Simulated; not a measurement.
# Lu2, HSE06 with spin-orbit coupling: a self-consistent calculation at fixed positions

Program: an electronic-structure code (development build), plane waves with its own PAW datasets. The cell matches entry 1538083 of the Crystallography Open Database, at 0.985 times its volume per atom.

## Input

Lengths are in Å, energies in eV and positions fractional. Keys for the starting density, mixing and convergence are left out.

```yaml
crystal:
  lattice:
    - [1.746066, 3.024272, 0.0]
    - [-1.746066, 3.024272, 0.0]
    - [0.0, 0.0, 5.538419]
  atoms:
    - { symbol: Lu, position: [0.3333, 0.3334, 0.25] }
    - { symbol: Lu, position: [0.6666, 0.6667, 0.75] }
kpoints:
  mp_grid: { grid: [4, 4, 2], shift: [0, 0, 0] }
magnetization:
  noncollinear: true
  spin_orbit: true
scf:
  occupations: { method: fermi_dirac }
hamiltonian:
  pseudopotentials: { kind: paw_fr }
  xc: hse06
basis:
  ecutwfc: 420
```

## Result

The hybrid ran on the mesh above. Its free energy and density were then corrected to a 6×6×3 mesh, by adding the change that a PBE run showed between the two meshes.

- Free energy: -29467.1292 eV per cell, -14733.5646 eV per atom (its zero depends on the PAW datasets)
- Valence electrons: 50
- k-points at the start of the run: 14
- Spin: spinor wavefunctions, with every site's spin moment under 0.01 μB

Electrons near each atom are the smooth valence density's integral over a sphere (radii in Å: Lu 1.40). The spheres may overlap, only waves up to 11 Å⁻¹ are summed, and the values aren't ionic charges.

| Atom | Electrons |
|---|---|
| Lu 1 | 22.81 |
| Lu 2 | 22.81 |

Long-wave Fourier components of the smooth valence density, as its integral over the cell times exp(-iG·r), in electrons:

| h k l | d, Å | Re | Im |
|---|---|---|---|
| 0 1 0 | 3.024 | -17.2 | 0.01 |
| 1 0 0 | 3.024 | -17.2 | -0.01 |
| 1 1 0 | 3.024 | -17.2 | 0.00 |
| 0 0 2 | 2.769 | -32.6 | 0.00 |
| 0 1 1 | 2.654 | -27.5 | 0.01 |
| 0 1 -1 | 2.654 | 27.5 | -0.01 |
| 1 0 1 | 2.654 | -27.5 | -0.01 |
| 1 0 -1 | 2.654 | 27.5 | 0.01 |
| 1 1 1 | 2.654 | 27.4 | 0.00 |
| 1 1 -1 | 2.654 | -27.4 | 0.00 |
| 0 1 2 | 2.042 | 13.0 | 0.00 |
| 0 1 -2 | 2.042 | 13.0 | 0.00 |
| 1 0 2 | 2.042 | 13.0 | 0.00 |
| 1 0 -2 | 2.042 | 13.0 | 0.00 |

This state isn't known to be the ground state.
